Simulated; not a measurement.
# Ir2Cr6, r2SCAN: a self-consistent calculation at fixed positions

Program: an electronic-structure code (development build), plane waves with its own PAW datasets. The cell is a crystal's, with a point defect. It was generated, and needn't be a real material.

## Input

Lengths are in Å, energies in eV and positions fractional. Keys for the starting density, mixing and convergence are left out.

```yaml
crystal:
  lattice:
    - [4.791149, -0.026783, 0.028781]
    - [-0.026783, 4.725117, -0.04418]
    - [0.028781, -0.04418, 4.800461]
  atoms:
    - { symbol: Ir, position: [0.011596, 0.988424, 0.997073] }
    - { symbol: Cr, position: [0.519809, 0.500989, 0.504646] }
    - { symbol: Cr, position: [0.251707, 0.022077, 0.496692] }
    - { symbol: Cr, position: [0.496397, 0.74741, 0.00902] }
    - { symbol: Ir, position: [0.738389, 0.992963, 0.498075] }
    - { symbol: Cr, position: [0.503587, 0.242215, 0.999033] }
    - { symbol: Cr, position: [0.003456, 0.487716, 0.743449] }
    - { symbol: Cr, position: [0.003428, 0.491075, 0.274283] }
kpoints:
  mp_grid: { grid: [4, 4, 4], shift: [0.0, 0.5, 0.5] }
magnetization:
  spin_polarized: false
scf:
  occupations: { method: fermi_dirac }
  lower_state_search: "off"
hamiltonian:
  pseudopotentials: { kind: paw }
  xc: r2scan
basis:
  ecutwfc: 500
```

## Result

- Free energy: -44191.2017 eV per cell, -5523.9002 eV per atom (its zero depends on the PAW datasets)
- Energy extrapolated to zero smearing: -44191.0413 eV per cell
- Valence electrons: 118
- k-points at the start of the run: 32
- Spin: not polarised

Electrons near each atom are the smooth valence density's integral over a sphere (radii in Å: Ir 1.40, Cr 1.40). The spheres may overlap, only waves up to 11 Å⁻¹ are summed, and the values aren't ionic charges.

| Atom | Electrons |
|---|---|
| Ir 1 | 16.17 |
| Cr 2 | 13.68 |
| Cr 3 | 13.77 |
| Cr 4 | 13.60 |
| Ir 5 | 16.21 |
| Cr 6 | 13.59 |
| Cr 7 | 13.62 |
| Cr 8 | 13.61 |

Long-wave Fourier components of the smooth valence density, as its integral over the cell times exp(-iG·r), in electrons:

| h k l | d, Å | Re | Im |
|---|---|---|---|
| 0 0 1 | 4.800 | -2.30 | -0.28 |
| 1 0 0 | 4.791 | 0.77 | 1.74 |
| 0 1 0 | 4.724 | 3.85 | -1.52 |
| 1 0 1 | 3.411 | -0.26 | -2.45 |
| 0 1 -1 | 3.398 | 1.59 | 2.30 |
| 1 -1 0 | 3.383 | 1.05 | 0.04 |
| 1 0 -1 | 3.371 | -0.07 | -3.50 |
| 1 1 0 | 3.345 | -1.81 | -1.26 |
| 0 1 1 | 3.336 | 3.19 | 1.25 |
| 1 -1 1 | 2.793 | 0.82 | -0.50 |
| 1 1 -1 | 2.751 | 4.99 | 0.56 |
| 1 1 1 | 2.738 | 4.15 | 1.28 |
| 1 -1 -1 | 2.737 | 0.06 | -1.06 |
| 0 0 2 | 2.400 | 31.4 | 1.26 |

This state isn't known to be the ground state.
